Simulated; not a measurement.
# O10H4Li2, a composed functional: a self-consistent calculation at fixed positions

Program: an electronic-structure code (development build), plane waves with its own PAW datasets. The cell is a known structure type with other elements put in, at an estimated volume. It was generated, and needn't be a real material.

## Input

Lengths are in Å, energies in eV and positions fractional. Keys for the starting density, mixing and convergence are left out.

```yaml
crystal:
  lattice:
    - [-10.468573, 0.0, 0.0]
    - [0.0, 0.0, 3.353914]
    - [0.0, 4.611841, 1.676957]
  atoms:
    - { symbol: O, position: [0.8731, 0.9536, 0.0928] }
    - { symbol: O, position: [0.1269, 0.0464, 0.9072] }
    - { symbol: O, position: [0.3731, 0.0464, 0.9072] }
    - { symbol: O, position: [0.6269, 0.9536, 0.0928] }
    - { symbol: H, position: [0.599, 0.794, 0.412] }
    - { symbol: H, position: [0.401, 0.206, 0.588] }
    - { symbol: H, position: [0.099, 0.206, 0.588] }
    - { symbol: H, position: [0.901, 0.794, 0.412] }
    - { symbol: O, position: [0.9271, 0.2374, 0.5252] }
    - { symbol: O, position: [0.0729, 0.7626, 0.4748] }
    - { symbol: O, position: [0.4271, 0.7626, 0.4748] }
    - { symbol: O, position: [0.5729, 0.2374, 0.5252] }
    - { symbol: Li, position: [0.25, 0.891, 0.218] }
    - { symbol: Li, position: [0.75, 0.109, 0.782] }
    - { symbol: O, position: [0.75, 0.7145, 0.571] }
    - { symbol: O, position: [0.25, 0.2855, 0.429] }
kpoints:
  mp_grid: { grid: [2, 6, 4], shift: [0.0, 0.5, 0.0] }
magnetization:
  spin_polarized: false
scf:
  occupations: { method: fermi_dirac, width: 0.0235 }
  lower_state_search: "off"
hamiltonian:
  pseudopotentials: { kind: paw }
  xc: { exchange: r2scan, correlation: pbesol }
basis:
  ecutwfc: 500
```

## Result

- Free energy: -6127.3243 eV per cell, -382.9578 eV per atom (its zero depends on the PAW datasets)
- Energy extrapolated to zero smearing: -6127.3028 eV per cell
- Valence electrons: 70
- k-points at the start of the run: 24
- Spin: not polarised

Electrons near each atom are the smooth valence density's integral over a sphere (radii in Å: O 0.95, H 0.66, Li 1.40). The spheres may overlap, only waves up to 11 Å⁻¹ are summed, and the values aren't ionic charges.

| Atom | Electrons |
|---|---|
| O 1 | 5.22 |
| O 2 | 5.22 |
| O 3 | 5.22 |
| O 4 | 5.22 |
| H 5 | 0.41 |
| H 6 | 0.41 |
| H 7 | 0.41 |
| H 8 | 0.41 |
| O 9 | 5.20 |
| O 10 | 5.20 |
| O 11 | 5.20 |
| O 12 | 5.20 |
| Li 13 | 3.85 |
| Li 14 | 3.85 |
| O 15 | 5.32 |
| O 16 | 5.32 |

Long-wave Fourier components of the smooth valence density, as its integral over the cell times exp(-iG·r), in electrons:

| h k l | d, Å | Re | Im |
|---|---|---|---|
| 2 0 0 | 5.234 | -2.13 | 0.00 |
| 0 0 1 | 4.612 | -13.7 | 0.00 |
| 1 0 1 | 4.220 | -1.29 | 0.00 |
| 1 0 -1 | 4.220 | 1.29 | 0.00 |
| 2 0 1 | 3.460 | -4.36 | 0.00 |
| 2 0 -1 | 3.460 | -4.36 | 0.00 |
| 0 1 0 | 3.152 | 19.7 | 0.00 |
| 0 1 1 | 3.152 | 19.7 | 0.00 |
| 1 1 0 | 3.018 | -3.00 | 0.00 |
| 1 1 1 | 3.018 | 3.00 | 0.00 |
| 1 -1 0 | 3.018 | 3.00 | 0.00 |
| 1 -1 -1 | 3.018 | -3.00 | 0.00 |
| 3 0 1 | 2.783 | 11.7 | 0.00 |
| 3 0 -1 | 2.783 | -11.7 | 0.00 |

This state isn't known to be the ground state.
